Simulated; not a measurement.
# Mn2Cl6Cs2, r2SCAN0: a self-consistent calculation at fixed positions

Program: an electronic-structure code (development build), plane waves with its own PAW datasets. The cell is a known structure type with other elements put in, at an estimated volume. It was generated, and needn't be a real material.

## Input

Lengths are in Å, energies in eV and positions fractional. Keys for the starting density, mixing and convergence are left out.

```yaml
crystal:
  lattice:
    - [3.676543, 6.367959, 0.0]
    - [-3.676543, 6.367959, 0.0]
    - [0.0, 0.0, 6.292304]
  atoms:
    - { symbol: Mn, position: [0.0, 0.0, 0.0] }
    - { symbol: Mn, position: [0.0, 0.0, 0.5] }
    - { symbol: Cl, position: [0.153, 0.153, 0.25] }
    - { symbol: Cl, position: [0.847, 0.306, 0.75] }
    - { symbol: Cl, position: [0.694, 0.153, 0.25] }
    - { symbol: Cl, position: [0.847, 0.847, 0.75] }
    - { symbol: Cl, position: [0.153, 0.694, 0.25] }
    - { symbol: Cl, position: [0.306, 0.847, 0.75] }
    - { symbol: Cs, position: [0.3333, 0.3334, 0.75] }
    - { symbol: Cs, position: [0.6666, 0.6667, 0.25] }
kpoints:
  mp_grid: { grid: [2, 2, 2], shift: [0, 0, 0] }
magnetization:
  spin_polarized: false
scf:
  occupations: { method: fermi_dirac }
hamiltonian:
  pseudopotentials: { kind: paw }
  xc: r2scan0
basis:
  ecutwfc: 500
```

## Result

The hybrid ran on the mesh above. Its free energy and density were then corrected to a 3×3×3 mesh, by adding the change that an r2SCAN run showed between the two meshes.

- Free energy: -25688.7497 eV per cell, -2568.8750 eV per atom (its zero depends on the PAW datasets)
- Valence electrons: 90
- k-points at the start of the run: 6
- Spin: not polarised

Electrons near each atom are the smooth valence density's integral over a sphere (radii in Å: Mn 1.40, Cl 1.28, Cs 1.40). The spheres may overlap, only waves up to 11 Å⁻¹ are summed, and the values aren't ionic charges.

| Atom | Electrons |
|---|---|
| Mn 1 | 14.05 |
| Mn 2 | 14.05 |
| Cl 3 | 6.24 |
| Cl 4 | 6.25 |
| Cl 5 | 6.25 |
| Cl 6 | 6.24 |
| Cl 7 | 6.25 |
| Cl 8 | 6.25 |
| Cs 9 | 6.66 |
| Cs 10 | 6.66 |

Long-wave Fourier components of the smooth valence density, as the integral over the cell of the density times exp(-iG·r), in electrons:

| h k l | d, Å | Re | Im |
|---|---|---|---|
| 0 1 0 | 6.368 | 30.0 | 0.00 |
| 1 0 0 | 6.368 | 30.0 | 0.00 |
| 1 1 0 | 6.368 | 30.0 | 0.00 |
| 0 1 1 | 4.476 | 1.77 | 0.00 |
| 0 1 -1 | 4.476 | -1.77 | 0.00 |
| 1 0 1 | 4.476 | 1.77 | 0.00 |
| 1 0 -1 | 4.476 | -1.77 | 0.00 |
| 1 1 1 | 4.476 | -1.77 | 0.00 |
| 1 1 -1 | 4.476 | 1.77 | 0.00 |
| 1 -1 0 | 3.676 | 22.7 | 0.00 |
| 1 2 0 | 3.676 | 22.7 | 0.00 |
| 2 1 0 | 3.676 | 22.7 | 0.00 |
| 0 2 0 | 3.184 | 6.87 | 0.00 |
| 2 0 0 | 3.184 | 6.87 | 0.00 |

This state isn't known to be the ground state. Spin polarisation was switched off, and a magnetic state may lie much lower.
